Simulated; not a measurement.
# In4Ni2S8, r2SCAN: a self-consistent calculation at fixed positions

Program: an electronic-structure code (development build), plane waves with its own PAW datasets. The cell is strained, with displaced atoms. It was generated, and needn't be a real material.

## Input

Lengths are in Å, energies in eV and positions fractional. Keys for the starting density, mixing and convergence are left out.

```yaml
crystal:
  lattice:
    - [-0.021481, 5.216929, 5.213077]
    - [5.205184, -0.021047, 5.212643]
    - [5.200676, 5.211987, -0.016539]
  atoms:
    - { symbol: In, position: [0.639413, 0.597865, 0.618852] }
    - { symbol: In, position: [0.100385, 0.619835, 0.656543] }
    - { symbol: In, position: [0.644316, 0.606005, 0.121715] }
    - { symbol: In, position: [0.61753, 0.121168, 0.629516] }
    - { symbol: Ni, position: [0.994808, 0.992972, 0.001337] }
    - { symbol: Ni, position: [0.237052, 0.237326, 0.263614] }
    - { symbol: S, position: [0.389295, 0.394941, 0.364851] }
    - { symbol: S, position: [0.413149, 0.827149, 0.884934] }
    - { symbol: S, position: [0.383658, 0.390526, 0.84108] }
    - { symbol: S, position: [0.838009, 0.395839, 0.903971] }
    - { symbol: S, position: [0.863007, 0.393795, 0.365716] }
    - { symbol: S, position: [0.879829, 0.883879, 0.85221] }
    - { symbol: S, position: [0.375896, 0.867245, 0.377651] }
    - { symbol: S, position: [0.896109, 0.833775, 0.403516] }
kpoints:
  mp_grid: { grid: [3, 3, 3], shift: [0.0, 0.5, 0.5] }
magnetization:
  spin_polarized: false
scf:
  occupations: { method: fermi_dirac }
  lower_state_search: "off"
hamiltonian:
  pseudopotentials: { kind: paw }
  xc: r2scan
basis:
  ecutwfc: 500
```

## Result

- Free energy: -41389.2684 eV per cell, -2956.3763 eV per atom (its zero depends on the PAW datasets)
- Energy extrapolated to zero smearing: -41389.0396 eV per cell
- Valence electrons: 136
- k-points at the start of the run: 14
- Spin: not polarised

Electrons near each atom are the smooth valence density's integral over a sphere (radii in Å: In 1.40, Ni 1.38, S 1.32). The spheres may overlap, only waves up to 11 Å⁻¹ are summed, and the values aren't ionic charges.

| Atom | Electrons |
|---|---|
| In 1 | 11.63 |
| In 2 | 11.64 |
| In 3 | 11.83 |
| In 4 | 11.47 |
| Ni 5 | 17.28 |
| Ni 6 | 17.37 |
| S 7 | 5.39 |
| S 8 | 5.40 |
| S 9 | 5.47 |
| S 10 | 5.58 |
| S 11 | 5.53 |
| S 12 | 5.48 |
| S 13 | 5.36 |
| S 14 | 5.43 |

Long-wave Fourier components of the smooth valence density, as its integral over the cell times exp(-iG·r), in electrons:

| h k l | d, Å | Re | Im |
|---|---|---|---|
| 1 0 0 | 6.038 | 2.95 | 3.80 |
| 0 1 0 | 6.037 | -3.46 | 0.67 |
| 0 0 1 | 6.030 | 0.63 | 0.81 |
| 1 1 1 | 6.005 | -2.36 | 1.10 |
| 1 0 1 | 5.225 | -0.82 | 0.93 |
| 1 1 0 | 5.221 | 0.53 | -1.70 |
| 0 1 1 | 5.214 | -2.29 | 1.05 |
| 1 -1 0 | 3.700 | 29.5 | -6.73 |
| 0 1 -1 | 3.699 | 29.0 | 3.52 |
| 1 0 -1 | 3.695 | 29.5 | 2.45 |
| 2 1 1 | 3.688 | 29.3 | 3.43 |
| 1 2 1 | 3.683 | 29.3 | 4.98 |
| 1 1 2 | 3.681 | 29.4 | -4.06 |
| 1 -1 1 | 3.156 | 21.0 | -22.1 |

This state isn't known to be the ground state.
